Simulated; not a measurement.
# Cu2N2, PBE with spin-orbit coupling: a self-consistent calculation at fixed positions

Program: an electronic-structure code (development build), plane waves with its own PAW datasets. The cell is a known structure type with other elements put in, at an estimated volume. It was generated, and needn't be a real material.

## Input

Lengths are in Å, energies in eV and positions fractional. Keys for the starting density, mixing and convergence are left out.

```yaml
crystal:
  lattice:
    - [2.76894482, 4.79594366, 0.0]
    - [-1.38447241, 2.39797183, 0.0]
    - [0.0, 0.0, 2.62767183]
  atoms:
    - { symbol: Cu, position: [0.16665, 0.3334, 0.5], spin: 1, spin_axis: [0.0, 0.0, 1.0] }
    - { symbol: Cu, position: [0.66665, 0.3334, 0.5], spin: 1, spin_axis: [0.0, 0.0, 1.0] }
    - { symbol: "N", position: [0.0, 0.0, 0.0] }
    - { symbol: "N", position: [0.5, 0.0, 0.0] }
kpoints:
  mp_grid: { grid: [4, 7, 7], shift: [0.0, 0.0, 0.0] }
magnetization:
  noncollinear: true
  spin_orbit: true
scf:
  occupations: { method: fermi_dirac }
hamiltonian:
  pseudopotentials: { kind: paw_fr }
  xc: pbe
basis:
  ecutwfc: 420
```

## Result

- Free energy: -14014.2605 eV per cell, -3503.5651 eV per atom (its zero depends on the PAW datasets)
- Energy extrapolated to zero smearing: -14014.2206 eV per cell
- Valence electrons: 48
- k-points at the start of the run: 112
- Spin: spinor wavefunctions, with every site's spin moment under 0.01 μB

Electrons near each atom are the smooth valence density's integral over a sphere (radii in Å: Cu 1.40, N 1.02). The spheres may overlap, only waves up to 11 Å⁻¹ are summed, and the values aren't ionic charges.

| Atom | Electrons |
|---|---|
| Cu 1 | 19.33 |
| Cu 2 | 19.33 |
| N 3 | 4.75 |
| N 4 | 4.75 |

Long-wave Fourier components of the smooth valence density, as its integral over the cell times exp(-iG·r), in electrons:

| h k l | d, Å | Re | Im |
|---|---|---|---|
| 0 0 1 | 2.628 | -21.2 | 0.00 |
| 0 1 0 | 2.398 | -7.57 | -22.3 |
| 2 0 0 | 2.398 | -7.56 | -22.3 |
| 2 1 0 | 2.398 | -7.56 | 22.3 |
| 0 1 1 | 1.771 | 13.4 | 17.7 |
| 0 1 -1 | 1.771 | 13.4 | 17.7 |
| 2 0 1 | 1.771 | 13.3 | 17.7 |
| 2 0 -1 | 1.771 | 13.3 | 17.7 |
| 2 1 1 | 1.771 | 13.3 | -17.7 |
| 2 1 -1 | 1.771 | 13.3 | -17.7 |
| 2 -1 0 | 1.385 | 17.1 | 0.01 |
| 2 2 0 | 1.385 | 17.1 | -0.01 |
| 4 1 0 | 1.385 | 17.1 | 0.00 |
| 0 0 2 | 1.314 | 15.8 | 0.00 |

This state isn't known to be the ground state.
